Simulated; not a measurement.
# Ta3NRe, ωPBEh: a self-consistent calculation at fixed positions

Program: an electronic-structure code (development build), plane waves with its own PAW datasets. The cell is a known structure type with other elements put in, at an estimated volume. It was generated, and needn't be a real material.

## Input

Lengths are in Å, energies in eV and positions fractional. Keys for the starting density, mixing and convergence are left out.

```yaml
crystal:
  lattice:
    - [4.079197, 0.0, 0.0]
    - [0.0, 4.079197, 0.0]
    - [0.0, 0.0, 4.079197]
  atoms:
    - { symbol: Ta, position: [0.5, 0.5, 0.0] }
    - { symbol: Ta, position: [0.0, 0.5, 0.5] }
    - { symbol: Ta, position: [0.5, 0.0, 0.5] }
    - { symbol: "N", position: [0.5, 0.5, 0.5] }
    - { symbol: Re, position: [0.0, 0.0, 0.0] }
kpoints:
  mp_grid: { grid: [3, 3, 3], shift: [0, 0, 0] }
magnetization:
  spin_polarized: false
scf:
  occupations: { method: fermi_dirac, width: 0.0204 }
hamiltonian:
  pseudopotentials: { kind: paw }
  xc: wpbeh
basis:
  ecutwfc: 420
```

## Result

The hybrid ran on the mesh above. Its free energy and density were then corrected to a 5×5×5 mesh, by adding the change that a PBE run showed between the two meshes.

- Free energy: -41013.2945 eV per cell, -8202.6589 eV per atom (its zero depends on the PAW datasets)
- Valence electrons: 59
- k-points at the start of the run: 4
- Spin: not polarised

Electrons near each atom are the smooth valence density's integral over a sphere (radii in Å: Ta 1.40, N 1.02, Re 1.40). The spheres may overlap, only waves up to 11 Å⁻¹ are summed, and the values aren't ionic charges.

| Atom | Electrons |
|---|---|
| Ta 1 | 11.79 |
| Ta 2 | 11.79 |
| Ta 3 | 11.79 |
| N 4 | 5.54 |
| Re 5 | 13.81 |

Long-wave Fourier components of the smooth valence density, as its integral over the cell times exp(-iG·r), in electrons:

| h k l | d, Å | Re | Im |
|---|---|---|---|
| 0 0 1 | 4.079 | -2.04 | 0.00 |
| 0 1 0 | 4.079 | -2.04 | 0.00 |
| 1 0 0 | 4.079 | -2.04 | 0.00 |
| 0 1 1 | 2.884 | 4.86 | 0.00 |
| 0 1 -1 | 2.884 | 4.86 | 0.00 |
| 1 0 1 | 2.884 | 4.86 | 0.00 |
| 1 0 -1 | 2.884 | 4.86 | 0.00 |
| 1 1 0 | 2.884 | 4.86 | 0.00 |
| 1 -1 0 | 2.884 | 4.86 | 0.00 |
| 1 1 1 | 2.355 | 17.1 | 0.00 |
| 1 1 -1 | 2.355 | 17.1 | 0.00 |
| 1 -1 1 | 2.355 | 17.1 | 0.00 |
| 1 -1 -1 | 2.355 | 17.1 | 0.00 |
| 0 0 2 | 2.040 | 17.5 | 0.00 |

This state isn't known to be the ground state.
